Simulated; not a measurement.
# O4TbBi2I, r2SCAN +U: a self-consistent calculation at fixed positions

Program: an electronic-structure code (development build), plane waves with its own PAW datasets. The cell is a slab in vacuum. It was generated, and needn't be a real material.

## Input

Lengths are in Å, energies in eV and positions fractional. Keys for the starting density, mixing and convergence are left out.

```yaml
crystal:
  lattice:
    - [3.95967, 0.0, 0.0]
    - [0.008818, 3.8663, 0.0]
    - [0.0, 0.0, 24.46856127]
  atoms:
    - { symbol: O, position: [0.445452, 0.977992, 0.48396686] }
    - { symbol: O, position: [0.957726, 0.493474, 0.48393958] }
    - { symbol: O, position: [0.438645, 0.977466, 0.6070619] }
    - { symbol: O, position: [0.970567, 0.476546, 0.60139936] }
    - { symbol: Tb, position: [0.953552, 0.976438, 0.54767132] }
    - { symbol: Bi, position: [0.481639, 0.451502, 0.4415653] }
    - { symbol: Bi, position: [0.424892, 0.474488, 0.65261546] }
    - { symbol: I, position: [0.990246, 0.978023, 0.34738454] }
kpoints:
  mp_grid: { grid: [5, 5, 1], shift: [0.5, 0.0, 0.0] }
magnetization:
  spin_polarized: false
scf:
  occupations: { method: fermi_dirac }
hamiltonian:
  pseudopotentials: { kind: paw }
  xc: r2scan
  hubbard:
    projectors: all-electron-ortho-atomic
    sites: [{ species: Tb, l: f, u: 7.71, j: 0.88 }]
efield:
  axis: 3
  dipole_correction: true
  amplitude: -0.222
basis:
  ecutwfc: 500
```

## Result

- Free energy: -44580.3253 eV per cell, -5572.5407 eV per atom (its zero depends on the PAW datasets)
- Energy extrapolated to zero smearing: -44580.2763 eV per cell
- Valence electrons: 90
- k-points at the start of the run: 13
- Spin: not polarised

Electrons near each atom are the smooth valence density's integral over a sphere (radii in Å: O 0.95, Tb 1.40, Bi 1.40, I 1.40). The spheres may overlap, only waves up to 11 Å⁻¹ are summed, and the values aren't ionic charges.

| Atom | Electrons |
|---|---|
| O 1 | 5.73 |
| O 2 | 5.71 |
| O 3 | 5.69 |
| O 4 | 5.69 |
| Tb 5 | 16.63 |
| Bi 6 | 12.76 |
| Bi 7 | 12.72 |
| I 8 | 15.00 |

Eigenvalues of the Hubbard occupation matrices (for one spin):

- Tb 5 4f: 0.01 0.01 0.02 1.00 1.00 1.00 1.00

Long-wave Fourier components of the smooth valence density, as its integral over the cell times exp(-iG·r), in electrons:

| h k l | d, Å | Re | Im |
|---|---|---|---|
| 0 0 1 | 24.469 | -71.3 | 4.61 |
| 0 0 2 | 12.234 | 29.9 | -7.75 |
| 0 0 3 | 8.156 | 4.48 | 8.28 |
| 0 0 4 | 6.117 | -13.0 | -5.51 |
| 0 0 5 | 4.894 | 1.03 | -0.19 |
| 0 0 6 | 4.078 | 11.7 | 6.69 |
| 1 0 0 | 3.960 | 7.26 | -2.31 |
| 1 0 1 | 3.909 | -2.61 | -9.20 |
| 1 0 -1 | 3.909 | -9.21 | 10.3 |
| 0 1 0 | 3.866 | 6.49 | -0.32 |
| 0 1 1 | 3.819 | -4.35 | -10.0 |
| 0 1 -1 | 3.819 | -6.47 | 10.5 |
| 1 0 2 | 3.767 | 0.30 | 8.54 |
| 1 0 -2 | 3.767 | 5.75 | -2.35 |

This state isn't known to be the ground state.
